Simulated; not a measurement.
# Ru4Ge4Nd2, PBE: a self-consistent calculation at fixed positions

Program: an electronic-structure code (development build), plane waves with its own PAW datasets. The cell matches entry 1540157 of the Crystallography Open Database, at 0.963 times its volume per atom.

## Input

Lengths are in Å, energies in eV and positions fractional. Keys for the starting density, mixing and convergence are left out.

```yaml
crystal:
  lattice:
    - [0.0, 4.21117925, 0.0]
    - [2.10558962, -2.10558962, 4.89658225]
    - [-4.21117925, 0.0, 9.7931645]
  atoms:
    - { symbol: Ru, position: [0.125, 0.25, 0.625], spin: 2.0 }
    - { symbol: Ru, position: [0.625, 0.25, 0.125], spin: 2.0 }
    - { symbol: Ru, position: [0.375, 0.75, 0.875], spin: 2.0 }
    - { symbol: Ru, position: [0.875, 0.75, 0.375], spin: 2.0 }
    - { symbol: Ge, position: [0.19, 0.38, 0.19] }
    - { symbol: Ge, position: [0.69, 0.38, 0.69] }
    - { symbol: Ge, position: [0.31, 0.62, 0.31] }
    - { symbol: Ge, position: [0.81, 0.62, 0.81] }
    - { symbol: Nd, position: [0.0, 0.0, 0.0], spin: 3.0 }
    - { symbol: Nd, position: [0.5, 0.0, 0.5], spin: 3.0 }
kpoints:
  mp_grid: { grid: [5, 5, 3], shift: [0.0, 0.0, 0.5] }
magnetization:
  spin_polarized: true
scf:
  occupations: { method: fermi_dirac, width: 0.0431 }
hamiltonian:
  pseudopotentials: { kind: paw }
  xc: pbe
basis:
  ecutwfc: 420
```

## Result

- Free energy: -55362.1156 eV per cell, -5536.2116 eV per atom (its zero depends on the PAW datasets)
- Energy extrapolated to zero smearing: -55362.0837 eV per cell
- Valence electrons: 148
- k-points at the start of the run: 38 (the crystal's symmetry wasn't imposed)
- Spin: collinear
- Total spin moment of the cell: about 6.5 μB

Electrons near each atom are the smooth valence density's integral over a sphere (radii in Å: Ru 1.40, Ge 1.40, Nd 1.40). The spheres may overlap, only waves up to 11 Å⁻¹ are summed, and the values aren't ionic charges. The spin moments are the program's own, from other spheres that don't overlap.

| Atom | Electrons | Spin moment, μB |
|---|---|---|
| Ru 1 | 15.39 | -0.06 |
| Ru 2 | 15.39 | -0.06 |
| Ru 3 | 15.39 | -0.06 |
| Ru 4 | 15.39 | -0.06 |
| Ge 5 | 13.55 | 0.00 |
| Ge 6 | 13.55 | 0.00 |
| Ge 7 | 13.55 | 0.00 |
| Ge 8 | 13.55 | 0.00 |
| Nd 9 | 11.58 | 3.17 |
| Nd 10 | 11.58 | 3.17 |

Long-wave Fourier components of the smooth valence density, as its integral over the cell times exp(-iG·r), in electrons:

| h k l | d, Å | Re | Im |
|---|---|---|---|
| 0 1 2 | 4.897 | -29.3 | 0.00 |
| 1 0 1 | 3.869 | -14.9 | 0.00 |
| 1 -1 -1 | 3.869 | -14.9 | 0.00 |
| 0 0 2 | 3.869 | -14.8 | 0.00 |
| 0 1 0 | 3.869 | -14.8 | 0.00 |
| 1 0 -1 | 2.978 | 13.1 | 0.00 |
| 1 -1 1 | 2.978 | 13.1 | 0.00 |
| 1 1 3 | 2.580 | 33.0 | 0.00 |
| 0 1 4 | 2.580 | 33.0 | 0.00 |
| 1 -2 -3 | 2.580 | 33.0 | 0.00 |
| 0 2 2 | 2.580 | 33.0 | 0.00 |
| 1 -1 -3 | 2.544 | 45.0 | 0.00 |
| 1 1 1 | 2.544 | 45.0 | 0.00 |
| 1 0 3 | 2.544 | 45.0 | 0.00 |

This state isn't known to be the ground state. An open f shell has many self-consistent states, and a run often ends in a higher one.
